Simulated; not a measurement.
# P2Al4Ga6, r2SCAN +U: a self-consistent calculation at fixed positions

Program: an electronic-structure code (development build), plane waves with its own PAW datasets. The cell is a known structure type with other elements put in, at an estimated volume. It was generated, and needn't be a real material.

## Input

Lengths are in Å, energies in eV and positions fractional. Keys for the starting density, mixing and convergence are left out.

```yaml
crystal:
  lattice:
    - [5.51738, 3.185822, 0.0]
    - [5.51738, -3.185822, 0.0]
    - [0.0, 0.0, -5.363036]
  atoms:
    - { symbol: P, position: [0.366, 0.634, 0.0] }
    - { symbol: P, position: [0.634, 0.366, 0.5] }
    - { symbol: Al, position: [0.986, 0.348, 0.062] }
    - { symbol: Al, position: [0.014, 0.652, 0.562] }
    - { symbol: Al, position: [0.652, 0.014, 0.062] }
    - { symbol: Al, position: [0.348, 0.986, 0.562] }
    - { symbol: Ga, position: [0.324, 0.676, 0.616] }
    - { symbol: Ga, position: [0.676, 0.324, 0.116] }
    - { symbol: Ga, position: [0.903, 0.397, 0.594] }
    - { symbol: Ga, position: [0.097, 0.603, 0.094] }
    - { symbol: Ga, position: [0.603, 0.097, 0.594] }
    - { symbol: Ga, position: [0.397, 0.903, 0.094] }
kpoints:
  mp_grid: { grid: [3, 3, 4], shift: [0.0, 0.0, 0.5] }
magnetization:
  spin_polarized: false
scf:
  occupations: { method: fermi_dirac, width: 0.0324 }
  lower_state_search: "off"
hamiltonian:
  pseudopotentials: { kind: paw }
  xc: r2scan
  hubbard:
    projectors: all-electron-ortho-atomic
    sites: [{ species: Ga, l: d, u_eff: 3.11 }]
basis:
  ecutwfc: 500
```

## Result

- Free energy: -26402.5370 eV per cell, -2200.2114 eV per atom (its zero depends on the PAW datasets)
- Energy extrapolated to zero smearing: -26402.5328 eV per cell
- Valence electrons: 100
- k-points at the start of the run: 8
- Spin: not polarised

Electrons near each atom are the smooth valence density's integral over a sphere (radii in Å: P 1.39, Al 1.40, Ga 1.40). The spheres may overlap, only waves up to 11 Å⁻¹ are summed, and the values aren't ionic charges.

| Atom | Electrons |
|---|---|
| P 1 | 6.28 |
| P 2 | 6.28 |
| Al 3 | 2.75 |
| Al 4 | 2.75 |
| Al 5 | 2.75 |
| Al 6 | 2.75 |
| Ga 7 | 13.37 |
| Ga 8 | 13.37 |
| Ga 9 | 12.99 |
| Ga 10 | 12.99 |
| Ga 11 | 12.99 |
| Ga 12 | 12.99 |

Eigenvalues of the Hubbard occupation matrices (for one spin):

- Ga 7 3d: 0.99 0.99 1.00 1.00 1.00
- Ga 8 3d: 0.99 0.99 1.00 1.00 1.00
- Ga 9 3d: 0.99 1.00 1.00 1.00 1.00
- Ga 10 3d: 0.99 1.00 1.00 1.00 1.00
- Ga 11 3d: 0.99 1.00 1.00 1.00 1.00
- Ga 12 3d: 0.99 1.00 1.00 1.00 1.00

Long-wave Fourier components of the smooth valence density, as its integral over the cell times exp(-iG·r), in electrons:

| h k l | d, Å | Re | Im |
|---|---|---|---|
| 0 1 0 | 5.518 | -13.1 | 0.00 |
| 1 0 0 | 5.518 | -13.1 | 0.00 |
| 1 1 0 | 5.517 | 12.4 | 0.00 |
| 0 1 1 | 3.846 | 0.44 | 8.50 |
| 0 1 -1 | 3.846 | -0.44 | 8.50 |
| 1 0 1 | 3.846 | -0.44 | -8.50 |
| 1 0 -1 | 3.846 | 0.44 | -8.50 |
| 1 -1 0 | 3.186 | -51.3 | 0.00 |
| 1 2 0 | 3.186 | -12.9 | 0.00 |
| 2 1 0 | 3.186 | -12.9 | 0.00 |
| 0 2 0 | 2.759 | 0.43 | 0.00 |
| 2 0 0 | 2.759 | 0.43 | 0.00 |
| 2 2 0 | 2.759 | -7.76 | 0.00 |
| 1 -1 1 | 2.739 | -9.68 | -7.38 |

This state isn't known to be the ground state.
